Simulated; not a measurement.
# Bi4MnS7, PBE with spin-orbit coupling: a self-consistent calculation at fixed positions

Program: an electronic-structure code (development build), plane waves with its own PAW datasets. The cell is strained, with displaced atoms. It was generated, and needn't be a real material.

## Input

Lengths are in Å, energies in eV and positions fractional. Keys for the starting density, mixing and convergence are left out.

```yaml
crystal:
  lattice:
    - [0.049051, 3.975169, -0.00033]
    - [6.316012, -1.907794, 0.070911]
    - [2.833052, 0.038181, -11.225602]
  atoms:
    - { symbol: Bi, position: [0.052616, 0.24323, 0.074972] }
    - { symbol: Bi, position: [0.886536, 0.733083, 0.922808] }
    - { symbol: Bi, position: [0.366509, 0.686909, 0.335673] }
    - { symbol: Bi, position: [0.672242, 0.290167, 0.646353] }
    - { symbol: Mn, position: [0.058866, 0.016942, 0.482972] }
    - { symbol: S, position: [0.826602, 0.901357, 0.301386] }
    - { symbol: S, position: [0.08452, 0.100906, 0.687623] }
    - { symbol: S, position: [0.240311, 0.51142, 0.852231] }
    - { symbol: S, position: [0.733628, 0.501539, 0.136966] }
    - { symbol: S, position: [0.356424, 0.711345, 0.547804] }
    - { symbol: S, position: [0.629662, 0.325199, 0.461166] }
    - { symbol: S, position: [0.591325, 0.950894, 0.024192] }
kpoints:
  mp_grid: { grid: [5, 3, 2], shift: [0.0, 0.0, 0.0] }
magnetization:
  noncollinear: true
  spin_orbit: true
scf:
  occupations: { method: fermi_dirac, width: 0.145 }
hamiltonian:
  pseudopotentials: { kind: paw_fr }
  xc: pbe
basis:
  ecutwfc: 420
```

## Result

- Free energy: -59959.5641 eV per cell, -4996.6303 eV per atom (its zero depends on the PAW datasets)
- Energy extrapolated to zero smearing: -59959.3050 eV per cell
- Valence electrons: 117
- k-points at the start of the run: 16
- Spin: spinor wavefunctions, with every site's spin moment under 0.01 μB

Electrons near each atom are the smooth valence density's integral over a sphere (radii in Å: Bi 1.40, Mn 1.40, S 1.32). The spheres may overlap, only waves up to 11 Å⁻¹ are summed, and the values aren't ionic charges.

| Atom | Electrons |
|---|---|
| Bi 1 | 12.82 |
| Bi 2 | 12.84 |
| Bi 3 | 13.39 |
| Bi 4 | 13.39 |
| Mn 5 | 14.07 |
| S 6 | 6.03 |
| S 7 | 5.64 |
| S 8 | 5.28 |
| S 9 | 5.30 |
| S 10 | 5.24 |
| S 11 | 5.64 |
| S 12 | 5.40 |

Long-wave Fourier components of the smooth valence density, as its integral over the cell times exp(-iG·r), in electrons:

| h k l | d, Å | Re | Im |
|---|---|---|---|
| 0 0 1 | 11.257 | -7.30 | -2.71 |
| 0 1 0 | 6.164 | 4.04 | 0.24 |
| 0 1 1 | 6.033 | 0.14 | 2.76 |
| 0 0 2 | 5.628 | 21.5 | -0.56 |
| 0 1 -1 | 4.941 | -20.1 | 5.38 |
| 0 1 2 | 4.745 | -23.5 | -4.11 |
| 1 0 0 | 3.809 | 13.3 | 3.43 |
| 1 -1 0 | 3.756 | 9.96 | 4.40 |
| 0 0 3 | 3.752 | 8.26 | -1.66 |
| 0 1 -2 | 3.743 | 43.0 | -1.22 |
| 1 0 1 | 3.691 | 3.49 | 9.46 |
| 1 -1 -1 | 3.641 | -12.6 | 8.48 |
| 0 1 3 | 3.601 | -22.3 | -3.88 |
| 1 0 -1 | 3.531 | 14.5 | 5.15 |

A later search on this cell and these settings reached a state 167 meV per atom lower, so the state above isn't the ground state.
